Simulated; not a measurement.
# Zn2P2Ca, a composed functional: a self-consistent calculation at fixed positions

Program: an electronic-structure code (development build), plane waves with its own PAW datasets. The cell is strained, with displaced atoms. It was generated, and needn't be a real material.

## Input

Lengths are in Å, energies in eV and positions fractional. Keys for the starting density, mixing and convergence are left out.

```yaml
crystal:
  lattice:
    - [1.977394, 3.394889, 0.015046]
    - [-1.969708, 3.390451, 0.018899]
    - [-0.006522, 0.033178, 6.737963]
  atoms:
    - { symbol: Zn, position: [0.329093, 0.325923, 0.641348] }
    - { symbol: Zn, position: [0.643743, 0.663841, 0.370457] }
    - { symbol: P, position: [0.327985, 0.34664, 0.261973] }
    - { symbol: P, position: [0.65969, 0.658766, 0.755556] }
    - { symbol: Ca, position: [0.976293, 0.027266, 0.983013] }
kpoints:
  mp_grid: { grid: [5, 5, 3], shift: [0.5, 0.0, 0.5] }
magnetization:
  spin_polarized: false
scf:
  occupations: { method: fermi_dirac, width: 0.0333 }
  lower_state_search: "off"
hamiltonian:
  pseudopotentials: { kind: paw }
  xc: { exchange: r2scan, correlation: pbesol }
basis:
  ecutwfc: 500
```

## Result

- Free energy: -10013.9620 eV per cell, -2002.7924 eV per atom (its zero depends on the PAW datasets)
- Energy extrapolated to zero smearing: -10013.9620 eV per cell
- Valence electrons: 44
- k-points at the start of the run: 38
- Spin: not polarised

Electrons near each atom are the smooth valence density's integral over a sphere (radii in Å: Zn 1.40, P 1.39, Ca 1.40). The spheres may overlap, only waves up to 11 Å⁻¹ are summed, and the values aren't ionic charges.

| Atom | Electrons |
|---|---|
| Zn 1 | 11.45 |
| Zn 2 | 11.45 |
| P 3 | 4.78 |
| P 4 | 4.84 |
| Ca 5 | 8.55 |

Long-wave Fourier components of the smooth valence density, as its integral over the cell times exp(-iG·r), in electrons:

| h k l | d, Å | Re | Im |
|---|---|---|---|
| 0 0 1 | 6.738 | -6.10 | 1.43 |
| 1 0 0 | 3.415 | -6.15 | 0.01 |
| 0 1 0 | 3.408 | -5.33 | -1.29 |
| 1 1 0 | 3.393 | -4.11 | -1.16 |
| 0 0 2 | 3.369 | -1.00 | 2.04 |
| 1 0 1 | 3.050 | 19.0 | 2.32 |
| 0 1 1 | 3.050 | 19.1 | -0.23 |
| 1 1 1 | 3.042 | 2.97 | -0.16 |
| 1 0 -1 | 3.042 | 4.49 | 0.02 |
| 0 1 -1 | 3.033 | 2.93 | -1.80 |
| 1 1 -1 | 3.018 | 18.5 | 1.54 |
| 0 1 2 | 2.404 | -6.16 | 0.53 |
| 1 1 2 | 2.402 | 19.1 | 1.43 |
| 1 0 2 | 2.402 | -5.88 | 1.40 |

This state isn't known to be the ground state.
